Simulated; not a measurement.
# SmSn3, PBE: a self-consistent calculation at fixed positions

Program: an electronic-structure code (development build), plane waves with its own PAW datasets. The cell matches entry 1541118 of the Crystallography Open Database, at 0.977 times its volume per atom.

## Input

Lengths are in Å, energies in eV and positions fractional. Keys for the starting density, mixing and convergence are left out.

```yaml
crystal:
  lattice:
    - [4.640486, 0.0, 0.0]
    - [0.0, 4.640486, 0.0]
    - [0.0, 0.0, 4.640486]
  atoms:
    - { symbol: Sm, position: [0.0, 0.0, 0.0] }
    - { symbol: Sn, position: [0.0, 0.5, 0.5] }
    - { symbol: Sn, position: [0.5, 0.0, 0.5] }
    - { symbol: Sn, position: [0.5, 0.5, 0.0] }
kpoints:
  mp_grid: { grid: [4, 4, 4], shift: [0.5, 0.5, 0.5] }
magnetization:
  spin_polarized: false
scf:
  occupations: { method: fermi_dirac }
  lower_state_search: "off"
hamiltonian:
  pseudopotentials: { kind: paw }
  xc: pbe
basis:
  ecutwfc: 420
```

## Result

- Free energy: -26315.0059 eV per cell, -6578.7515 eV per atom (its zero depends on the PAW datasets)
- Energy extrapolated to zero smearing: -26314.6485 eV per cell
- Valence electrons: 58
- k-points at the start of the run: 4
- Spin: not polarised

Electrons near each atom are the smooth valence density's integral over a sphere (radii in Å: Sm 1.40, Sn 1.40). The spheres may overlap, only waves up to 11 Å⁻¹ are summed, and the values aren't ionic charges.

| Atom | Electrons |
|---|---|
| Sm 1 | 13.78 |
| Sn 2 | 12.26 |
| Sn 3 | 12.26 |
| Sn 4 | 12.26 |

Long-wave Fourier components of the smooth valence density, as its integral over the cell times exp(-iG·r), in electrons:

| h k l | d, Å | Re | Im |
|---|---|---|---|
| 0 0 1 | 4.641 | 1.13 | 0.00 |
| 0 1 0 | 4.641 | 1.13 | 0.00 |
| 1 0 0 | 4.641 | 1.13 | 0.00 |
| 0 1 1 | 3.281 | 0.57 | 0.00 |
| 0 1 -1 | 3.281 | 0.57 | 0.00 |
| 1 0 1 | 3.281 | 0.57 | 0.00 |
| 1 0 -1 | 3.281 | 0.57 | 0.00 |
| 1 1 0 | 3.281 | 0.57 | 0.00 |
| 1 -1 0 | 3.281 | 0.57 | 0.00 |
| 1 1 1 | 2.679 | 29.6 | 0.00 |
| 1 1 -1 | 2.679 | 29.6 | 0.00 |
| 1 -1 1 | 2.679 | 29.6 | 0.00 |
| 1 -1 -1 | 2.679 | 29.6 | 0.00 |
| 0 0 2 | 2.320 | 25.2 | 0.00 |

This state isn't known to be the ground state.
